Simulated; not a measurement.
# PdHgCl6Cs2, PBE: a self-consistent calculation at fixed positions

Program: an electronic-structure code (development build), plane waves with its own PAW datasets. The cell is strained, with displaced atoms. It was generated, and needn't be a real material.

## Input

Lengths are in Å, energies in eV and positions fractional. Keys for the starting density, mixing and convergence are left out.

```yaml
crystal:
  lattice:
    - [0.028334, 7.461954, 0.005225]
    - [7.414501, 0.028334, -0.04598]
    - [3.755055, 3.741322, -5.434394]
  atoms:
    - { symbol: Pd, position: [0.003499, 0.007078, 0.986986] }
    - { symbol: Hg, position: [0.508966, 0.485717, 0.007485] }
    - { symbol: Cl, position: [0.28029, 0.274693, 0.42606] }
    - { symbol: Cl, position: [0.719007, 0.719959, 0.556187] }
    - { symbol: Cs, position: [0.740279, 0.255297, 0.509997] }
    - { symbol: Cs, position: [0.256703, 0.747665, 0.488183] }
    - { symbol: Cl, position: [0.208334, 0.215959, 0.002195] }
    - { symbol: Cl, position: [0.215309, 0.77735, 0.011353] }
    - { symbol: Cl, position: [0.811894, 0.787531, 0.997237] }
    - { symbol: Cl, position: [0.778819, 0.229205, 0.012504] }
kpoints:
  mp_grid: { grid: [3, 3, 4], shift: [0.5, 0.5, 0.5] }
magnetization:
  spin_polarized: false
scf:
  occupations: { method: fermi_dirac }
  lower_state_search: "off"
hamiltonian:
  pseudopotentials: { kind: paw }
  xc: pbe
basis:
  ecutwfc: 420
```

## Result

- Free energy: -38616.1361 eV per cell, -3861.6136 eV per atom (its zero depends on the PAW datasets)
- Energy extrapolated to zero smearing: -38616.1356 eV per cell
- Valence electrons: 98
- k-points at the start of the run: 18
- Spin: not polarised

Electrons near each atom are the smooth valence density's integral over a sphere (radii in Å: Pd 1.40, Hg 1.40, Cl 1.28, Cs 1.40). The spheres may overlap, only waves up to 11 Å⁻¹ are summed, and the values aren't ionic charges.

| Atom | Electrons |
|---|---|
| Pd 1 | 17.59 |
| Hg 2 | 18.57 |
| Cl 3 | 6.26 |
| Cl 4 | 6.17 |
| Cs 5 | 6.68 |
| Cs 6 | 6.68 |
| Cl 7 | 6.28 |
| Cl 8 | 6.23 |
| Cl 9 | 6.38 |
| Cl 10 | 6.24 |

Long-wave Fourier components of the smooth valence density, as its integral over the cell times exp(-iG·r), in electrons:

| h k l | d, Å | Re | Im |
|---|---|---|---|
| 0 1 1 | 6.153 | 1.15 | -0.59 |
| 1 0 0 | 6.148 | 1.74 | 0.42 |
| 1 0 1 | 6.140 | 1.82 | 2.18 |
| 0 1 0 | 6.082 | 0.65 | -2.34 |
| 0 0 1 | 5.414 | 32.5 | -1.01 |
| 1 1 1 | 5.279 | 32.8 | 0.62 |
| 1 -1 0 | 5.239 | 31.8 | -3.48 |
| 1 1 2 | 3.795 | 29.5 | -1.35 |
| 1 -1 -1 | 3.784 | 28.7 | -3.02 |
| 1 1 0 | 3.765 | 29.3 | 0.00 |
| 1 -1 1 | 3.747 | 28.2 | -1.65 |
| 2 0 1 | 3.731 | 29.5 | 0.18 |
| 0 2 1 | 3.707 | 28.1 | 3.66 |
| 0 1 2 | 3.261 | 5.12 | 1.93 |

This state isn't known to be the ground state.
